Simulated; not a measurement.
# Al2CdS4, PBE: a self-consistent calculation at fixed positions

Program: an electronic-structure code (development build), plane waves with its own PAW datasets. The cell is a known structure type with other elements put in, then strained and with its atoms displaced. It was generated, and needn't be a real material.

## Input

Lengths are in Å, energies in eV and positions fractional. Keys for the starting density, mixing and convergence are left out.

```yaml
crystal:
  lattice:
    - [-0.03709, 5.511192, 0.037349]
    - [5.381373, -0.03709, -0.110936]
    - [2.775841, 2.702139, -5.236371]
  atoms:
    - { symbol: Al, position: [0.496878, 0.511113, 0.988138] }
    - { symbol: Cd, position: [0.038466, 0.030884, 0.956252] }
    - { symbol: Al, position: [0.736052, 0.244364, 0.527349] }
    - { symbol: S, position: [0.364943, 0.418737, 0.723308] }
    - { symbol: S, position: [0.520441, 0.100224, 0.329717] }
    - { symbol: S, position: [0.894322, 0.832791, 0.712569] }
    - { symbol: S, position: [0.132883, 0.587641, 0.283483] }
kpoints:
  mp_grid: { grid: [4, 4, 4], shift: [0.5, 0.5, 0.0] }
magnetization:
  spin_polarized: false
scf:
  occupations: { method: fermi_dirac }
  lower_state_search: "off"
hamiltonian:
  pseudopotentials: { kind: paw }
  xc: pbe
basis:
  ecutwfc: 420
```

## Result

- Free energy: -12942.8951 eV per cell, -1848.9850 eV per atom (its zero depends on the PAW datasets)
- Energy extrapolated to zero smearing: -12942.8951 eV per cell
- Valence electrons: 50
- k-points at the start of the run: 32
- Spin: not polarised

Electrons near each atom are the smooth valence density's integral over a sphere (radii in Å: Al 1.40, Cd 1.40, S 1.32). The spheres may overlap, only waves up to 11 Å⁻¹ are summed, and the values aren't ionic charges.

| Atom | Electrons |
|---|---|
| Al 1 | 2.29 |
| Cd 2 | 18.86 |
| Al 3 | 2.18 |
| S 4 | 5.53 |
| S 5 | 5.28 |
| S 6 | 5.38 |
| S 7 | 5.39 |

Long-wave Fourier components of the smooth valence density, as its integral over the cell times exp(-iG·r), in electrons:

| h k l | d, Å | Re | Im |
|---|---|---|---|
| 0 0 1 | 5.196 | 11.5 | 5.34 |
| 1 0 0 | 4.895 | 13.8 | -5.91 |
| 0 1 1 | 4.857 | 13.0 | 1.92 |
| 1 0 1 | 4.842 | 14.3 | 0.77 |
| 0 1 0 | 4.699 | 13.1 | -3.15 |
| 1 -1 0 | 3.874 | 15.6 | -1.62 |
| 1 1 1 | 3.824 | 15.2 | -2.59 |
| 1 -1 -1 | 3.165 | 15.3 | -14.1 |
| 1 1 2 | 3.109 | 15.4 | -9.13 |
| 1 1 0 | 3.051 | 10.9 | 4.36 |
| 1 -1 1 | 3.050 | 14.6 | 13.4 |
| 0 1 2 | 2.967 | 15.2 | 4.06 |
| 1 0 -1 | 2.950 | 13.2 | -7.51 |
| 1 0 2 | 2.916 | 12.5 | 4.42 |

This state isn't known to be the ground state.
